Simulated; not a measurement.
# Ni2O2, HSE06: a self-consistent calculation at fixed positions

Program: an electronic-structure code (development build), plane waves with its own PAW datasets. The cell is a known structure type with other elements put in, at an estimated volume. It was generated, and needn't be a real material.

## Input

Lengths are in Å, energies in eV and positions fractional. Keys for the starting density, mixing and convergence are left out.

```yaml
crystal:
  lattice:
    - [2.218329, 1.626158, 0.0]
    - [2.218329, -1.626158, 0.0]
    - [0.793766, 0.0, -4.800745]
  atoms:
    - { symbol: Ni, position: [0.5, 0.0, 0.0], spin: 2.0 }
    - { symbol: Ni, position: [0.0, 0.5, 0.5], spin: -2.0 }
    - { symbol: O, position: [0.9286, 0.0714, 0.25] }
    - { symbol: O, position: [0.0714, 0.9286, 0.75] }
kpoints:
  mp_grid: { grid: [7, 7, 4], shift: [0, 0, 0] }
magnetization:
  spin_polarized: true
scf:
  occupations: { method: cold, width: 0.213 }
hamiltonian:
  pseudopotentials: { kind: paw }
  xc: hse06
basis:
  ecutwfc: 420
```

## Result

- Free energy: -12809.0995 eV per cell, -3202.2749 eV per atom (its zero depends on the PAW datasets)
- Energy extrapolated to zero smearing: -12809.0995 eV per cell
- Valence electrons: 48
- k-points at the start of the run: 99
- Spin: collinear
- Total spin moment of the cell: about 0.0 μB

Electrons near each atom are the smooth valence density's integral over a sphere (radii in Å: Ni 1.38, O 0.95). The spheres may overlap, only waves up to 11 Å⁻¹ are summed, and the values aren't ionic charges. The spin moments are the program's own, from other spheres that don't overlap.

| Atom | Electrons | Spin moment, μB |
|---|---|---|
| Ni 1 | 18.72 | 0.01 |
| Ni 2 | 18.72 | -0.01 |
| O 3 | 5.88 | 0.00 |
| O 4 | 5.88 | 0.00 |

Long-wave Fourier components of the smooth valence density, as its integral over the cell times exp(-iG·r), in electrons:

| h k l | d, Å | Re | Im |
|---|---|---|---|
| 1 0 0 | 2.611 | 7.15 | 0.00 |
| 0 1 0 | 2.611 | 7.15 | 0.00 |
| 0 0 2 | 2.400 | 16.5 | 0.00 |
| 1 0 1 | 2.393 | -20.7 | 0.00 |
| 0 1 1 | 2.393 | 20.7 | 0.00 |
| 0 1 -1 | 2.205 | 25.6 | 0.00 |
| 1 0 -1 | 2.205 | -25.6 | 0.00 |
| 1 1 0 | 2.189 | -15.7 | 0.00 |
| 1 0 2 | 1.859 | -4.95 | 0.00 |
| 0 1 2 | 1.859 | -4.95 | 0.00 |
| 1 1 2 | 1.767 | -24.0 | 0.00 |
| 0 1 -2 | 1.687 | -4.30 | 0.00 |
| 1 0 -2 | 1.687 | -4.30 | 0.00 |
| 1 -1 0 | 1.626 | -14.4 | 0.00 |

This state isn't known to be the ground state.
